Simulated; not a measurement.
# N6Ta4, PBE: a self-consistent calculation at fixed positions

Program: an electronic-structure code (development build), plane waves with its own PAW datasets. The cell is a known structure type with other elements put in, at an estimated volume. It was generated, and needn't be a real material.

## Input

Lengths are in Å, energies in eV and positions fractional. Keys for the starting density, mixing and convergence are left out.

```yaml
crystal:
  lattice:
    - [0.0, 0.0, 3.830591]
    - [0.0, -5.249846, 1.915296]
    - [6.401119, 0.0, -1.915296]
  atoms:
    - { symbol: "N", position: [0.8107, 0.0, 0.0] }
    - { symbol: "N", position: [0.5607, 0.5, 0.5] }
    - { symbol: "N", position: [0.9391, 0.5332, 0.165] }
    - { symbol: "N", position: [0.3073, 0.4668, 0.835] }
    - { symbol: "N", position: [0.5241, 0.0332, 0.335] }
    - { symbol: "N", position: [0.2223, 0.9668, 0.665] }
    - { symbol: Ta, position: [0.5871, 0.7342, 0.9084] }
    - { symbol: Ta, position: [0.4129, 0.2658, 0.0916] }
    - { symbol: Ta, position: [0.4287, 0.2342, 0.5916] }
    - { symbol: Ta, position: [0.0713, 0.7658, 0.4084] }
kpoints:
  mp_grid: { grid: [5, 4, 3], shift: [0.5, 0.5, 0.0] }
magnetization:
  spin_polarized: false
scf:
  occupations: { method: fermi_dirac }
  lower_state_search: "off"
hamiltonian:
  pseudopotentials: { kind: paw }
  xc: pbe
basis:
  ecutwfc: 420
```

## Result

- Free energy: -42033.9856 eV per cell, -4203.3986 eV per atom (its zero depends on the PAW datasets)
- Energy extrapolated to zero smearing: -42033.9223 eV per cell
- Valence electrons: 82
- k-points at the start of the run: 30
- Spin: not polarised

Electrons near each atom are the smooth valence density's integral over a sphere (radii in Å: N 1.02, Ta 1.40). The spheres may overlap, only waves up to 11 Å⁻¹ are summed, and the values aren't ionic charges.

| Atom | Electrons |
|---|---|
| N 1 | 5.02 |
| N 2 | 5.02 |
| N 3 | 5.07 |
| N 4 | 5.07 |
| N 5 | 5.07 |
| N 6 | 5.07 |
| Ta 7 | 11.61 |
| Ta 8 | 11.61 |
| Ta 9 | 11.61 |
| Ta 10 | 11.61 |

Long-wave Fourier components of the smooth valence density, as its integral over the cell times exp(-iG·r), in electrons:

| h k l | d, Å | Re | Im |
|---|---|---|---|
| 0 1 1 | 4.059 | -2.75 | 0.00 |
| 0 1 -1 | 4.059 | -2.75 | 0.00 |
| 1 0 0 | 3.464 | -16.0 | -6.94 |
| 1 0 -1 | 3.464 | -6.94 | 16.0 |
| 1 1 0 | 3.464 | -6.94 | 16.0 |
| 1 1 -1 | 3.464 | -16.0 | -6.94 |
| 0 0 2 | 3.201 | 11.6 | 0.00 |
| 1 0 1 | 2.751 | 1.75 | 0.52 |
| 1 0 -2 | 2.751 | -0.52 | 1.75 |
| 1 1 1 | 2.751 | -0.52 | 1.75 |
| 1 1 -2 | 2.751 | 1.75 | 0.52 |
| 0 1 2 | 2.733 | -18.6 | 0.00 |
| 0 1 -2 | 2.733 | 18.6 | 0.00 |
| 0 2 0 | 2.625 | -3.83 | 0.00 |

This state isn't known to be the ground state.
